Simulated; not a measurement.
# Tb2Cl2O4H4, a composed functional: a self-consistent calculation at fixed positions

Program: an electronic-structure code (development build), plane waves with its own PAW datasets. The cell is strained, with displaced atoms. It was generated, and needn't be a real material.

## Input

Lengths are in Å, energies in eV and positions fractional. Keys for the starting density, mixing and convergence are left out.

```yaml
crystal:
  lattice:
    - [6.226407, -0.038794, -0.012412]
    - [-0.023388, 3.808043, 0.037123]
    - [-2.348505, 0.077077, 6.454789]
  atoms:
    - { symbol: Tb, position: [0.300501, 0.251086, 0.124054] }
    - { symbol: Tb, position: [0.704702, 0.74817, 0.879922] }
    - { symbol: Cl, position: [0.237623, 0.744945, 0.436652] }
    - { symbol: Cl, position: [0.76217, 0.250662, 0.570883] }
    - { symbol: O, position: [0.101144, 0.749834, 0.918933] }
    - { symbol: O, position: [0.898509, 0.247656, 0.087102] }
    - { symbol: H, position: [0.119049, 0.752202, 0.770678] }
    - { symbol: H, position: [0.879214, 0.245389, 0.226575] }
    - { symbol: O, position: [0.559124, 0.751884, 0.16617] }
    - { symbol: O, position: [0.44017, 0.24854, 0.835628] }
    - { symbol: H, position: [0.68804, 0.755035, 0.306631] }
    - { symbol: H, position: [0.314206, 0.245256, 0.695911] }
kpoints:
  mp_grid: { grid: [3, 5, 3], shift: [0.0, 0.0, 0.0] }
magnetization:
  spin_polarized: false
scf:
  occupations: { method: fermi_dirac }
  lower_state_search: "off"
hamiltonian:
  pseudopotentials: { kind: paw }
  xc:
    exchange: { pbe: { weight: 1.0, kappa: 0.741, mu: 0.1262 } }
    correlation: pbe
basis:
  ecutwfc: 420
```

## Result

- Free energy: -24075.0389 eV per cell, -2006.2532 eV per atom (its zero depends on the PAW datasets)
- Energy extrapolated to zero smearing: -24074.1569 eV per cell
- Valence electrons: 80
- k-points at the start of the run: 23
- Spin: not polarised

Electrons near each atom are the smooth valence density's integral over a sphere (radii in Å: Tb 1.40, Cl 1.28, O 0.95, H 0.66). The spheres may overlap, only waves up to 11 Å⁻¹ are summed, and the values aren't ionic charges.

| Atom | Electrons |
|---|---|
| Tb 1 | 16.69 |
| Tb 2 | 16.69 |
| Cl 3 | 6.18 |
| Cl 4 | 6.18 |
| O 5 | 5.74 |
| O 6 | 5.78 |
| H 7 | 0.83 |
| H 8 | 0.95 |
| O 9 | 5.77 |
| O 10 | 5.77 |
| H 11 | 0.91 |
| H 12 | 0.94 |

Long-wave Fourier components of the smooth valence density, as its integral over the cell times exp(-iG·r), in electrons:

| h k l | d, Å | Re | Im |
|---|---|---|---|
| 0 0 1 | 6.449 | 28.0 | -0.24 |
| 1 0 0 | 5.847 | -9.52 | 0.15 |
| 1 0 -1 | 5.340 | 11.6 | 0.07 |
| 0 1 0 | 3.807 | -0.17 | -0.02 |
| 1 0 1 | 3.739 | -17.2 | 0.59 |
| 1 0 -2 | 3.353 | 18.0 | -0.07 |
| 0 1 1 | 3.307 | -10.4 | 0.10 |
| 0 1 -1 | 3.251 | 10.5 | 0.21 |
| 0 0 2 | 3.225 | 4.33 | -0.40 |
| 1 -1 0 | 3.198 | 13.6 | -0.28 |
| 1 1 0 | 3.183 | -13.5 | 0.49 |
| 1 -1 -1 | 3.131 | 12.3 | -0.21 |
| 2 0 -1 | 3.092 | -9.63 | 0.70 |
| 1 1 -1 | 3.070 | -12.5 | 0.05 |

This state isn't known to be the ground state.
